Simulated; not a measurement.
# Ge8Mo4, PBE: a self-consistent calculation at fixed positions

Program: an electronic-structure code (development build), plane waves with its own PAW datasets. The cell is disordered. It was generated, and needn't be a real material.

## Input

Lengths are in Å, energies in eV and positions fractional. Keys for the starting density, mixing and convergence are left out.

```yaml
crystal:
  lattice:
    - [7.065821, 0.027722, 0.296085]
    - [-1.660971, 5.744669, -0.213152]
    - [-0.872911, 0.365313, 5.216623]
  atoms:
    - { symbol: Ge, position: [0.747897, 0.428246, 0.567119] }
    - { symbol: Ge, position: [0.031094, 0.326423, 0.825637] }
    - { symbol: Ge, position: [0.026061, 0.740714, 0.760399] }
    - { symbol: Ge, position: [0.396925, 0.327705, 0.391648] }
    - { symbol: Mo, position: [0.784046, 0.992779, 0.533103] }
    - { symbol: Mo, position: [0.676477, 0.648435, 0.955619] }
    - { symbol: Mo, position: [0.342302, 0.146185, 0.866788] }
    - { symbol: Mo, position: [0.31391, 0.694307, 0.125188] }
    - { symbol: Ge, position: [0.33028, 0.641733, 0.632008] }
    - { symbol: Ge, position: [0.977479, 0.394223, 0.264138] }
    - { symbol: Ge, position: [0.138751, 0.952976, 0.363159] }
    - { symbol: Ge, position: [0.705907, 0.099051, 0.033096] }
kpoints:
  mp_grid: { grid: [3, 3, 4], shift: [0.5, 0.0, 0.0] }
magnetization:
  spin_polarized: false
scf:
  occupations: { method: fermi_dirac }
  lower_state_search: "off"
hamiltonian:
  pseudopotentials: { kind: paw }
  xc: pbe
basis:
  ecutwfc: 420
```

## Result

- Free energy: -54176.6279 eV per cell, -4514.7190 eV per atom (its zero depends on the PAW datasets)
- Energy extrapolated to zero smearing: -54176.4572 eV per cell
- Valence electrons: 168
- k-points at the start of the run: 19
- Spin: not polarised

Electrons near each atom are the smooth valence density's integral over a sphere (radii in Å: Ge 1.40, Mo 1.40). The spheres may overlap, only waves up to 11 Å⁻¹ are summed, and the values aren't ionic charges.

| Atom | Electrons |
|---|---|
| Ge 1 | 13.26 |
| Ge 2 | 13.33 |
| Ge 3 | 13.37 |
| Ge 4 | 13.15 |
| Mo 5 | 12.47 |
| Mo 6 | 12.42 |
| Mo 7 | 12.45 |
| Mo 8 | 12.66 |
| Ge 9 | 13.13 |
| Ge 10 | 13.16 |
| Ge 11 | 13.04 |
| Ge 12 | 13.09 |

Long-wave Fourier components of the smooth valence density, as its integral over the cell times exp(-iG·r), in electrons:

| h k l | d, Å | Re | Im |
|---|---|---|---|
| 1 0 0 | 6.761 | 11.6 | -4.94 |
| 0 1 0 | 5.747 | -11.2 | -4.95 |
| 0 0 1 | 5.256 | -4.02 | 11.2 |
| 1 -1 0 | 5.107 | -10.4 | 3.35 |
| 1 0 -1 | 4.381 | 0.30 | -1.08 |
| 0 1 1 | 3.969 | -3.88 | -2.10 |
| 1 0 1 | 3.951 | -10.1 | 7.90 |
| 1 -1 -1 | 3.905 | -13.0 | 8.33 |
| 1 1 0 | 3.893 | 10.9 | 1.46 |
| 0 1 -1 | 3.795 | 13.2 | 8.02 |
| 1 -1 1 | 3.461 | -4.90 | 12.2 |
| 2 0 0 | 3.380 | -16.8 | 9.28 |
| 2 -1 0 | 3.330 | -23.8 | -4.04 |
| 1 1 -1 | 3.175 | -15.2 | 1.48 |

This state isn't known to be the ground state.
